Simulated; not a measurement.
# Pb2Rh2, a composed functional: a self-consistent calculation at fixed positions

Program: an electronic-structure code (development build), plane waves with its own PAW datasets. The cell is a known structure type with other elements put in, then strained and with its atoms displaced. It was generated, and needn't be a real material.

## Input

Lengths are in Å, energies in eV and positions fractional. Keys for the starting density, mixing and convergence are left out.

```yaml
crystal:
  lattice:
    - [4.185544, -0.011903, 0.030031]
    - [-2.10308, 3.641065, 0.002419]
    - [0.038561, 0.025849, 5.351716]
  atoms:
    - { symbol: Pb, position: [0.994241, 0.012789, 0.002778] }
    - { symbol: Pb, position: [0.002774, 0.020716, 0.475416] }
    - { symbol: Rh, position: [0.343848, 0.655412, 0.261311] }
    - { symbol: Rh, position: [0.658332, 0.330154, 0.736281] }
kpoints:
  mp_grid: { grid: [3, 3, 2], shift: [0, 0, 0] }
magnetization:
  spin_polarized: false
scf:
  occupations: { method: methfessel_paxton, width: 0.034 }
hamiltonian:
  pseudopotentials: { kind: paw }
  xc:
    exchange: hjs_pbesol
    correlation: pbesol
    exx: { coeff: 0.349, omega: 0.206 }
basis:
  ecutwfc: 420
```

## Result

The hybrid ran on the mesh above. Its free energy and density were then corrected to a 5×5×4 mesh, by adding the change that a PBEsol run showed between the two meshes.

- Free energy: -36358.2447 eV per cell, -9089.5612 eV per atom (its zero depends on the PAW datasets)
- Valence electrons: 62
- k-points at the start of the run: 10
- Spin: not polarised

Electrons near each atom are the smooth valence density's integral over a sphere (radii in Å: Pb 1.40, Rh 1.40). The spheres may overlap, only waves up to 11 Å⁻¹ are summed, and the values aren't ionic charges.

| Atom | Electrons |
|---|---|
| Pb 1 | 12.32 |
| Pb 2 | 12.39 |
| Rh 3 | 16.39 |
| Rh 4 | 16.23 |

Long-wave Fourier components of the smooth valence density, as its integral over the cell times exp(-iG·r), in electrons:

| h k l | d, Å | Re | Im |
|---|---|---|---|
| 0 0 1 | 5.351 | -2.17 | -1.91 |
| 1 -1 0 | 3.636 | 7.15 | 2.61 |
| 0 1 0 | 3.635 | 4.74 | -2.45 |
| 1 0 0 | 3.618 | 4.07 | 0.24 |
| 1 0 1 | 3.022 | -17.0 | -0.89 |
| 0 1 1 | 3.021 | 19.2 | 0.13 |
| 1 -1 1 | 3.018 | 20.5 | -2.20 |
| 1 -1 -1 | 2.997 | -18.7 | 2.46 |
| 0 1 -1 | 2.993 | -17.1 | 0.94 |
| 1 0 -1 | 2.974 | 18.8 | 1.40 |
| 0 0 2 | 2.676 | -6.44 | 1.49 |
| 1 0 2 | 2.169 | 19.8 | 1.50 |
| 0 1 2 | 2.165 | 15.4 | 0.64 |
| 1 -1 2 | 2.163 | 13.5 | 2.23 |

This state isn't known to be the ground state.
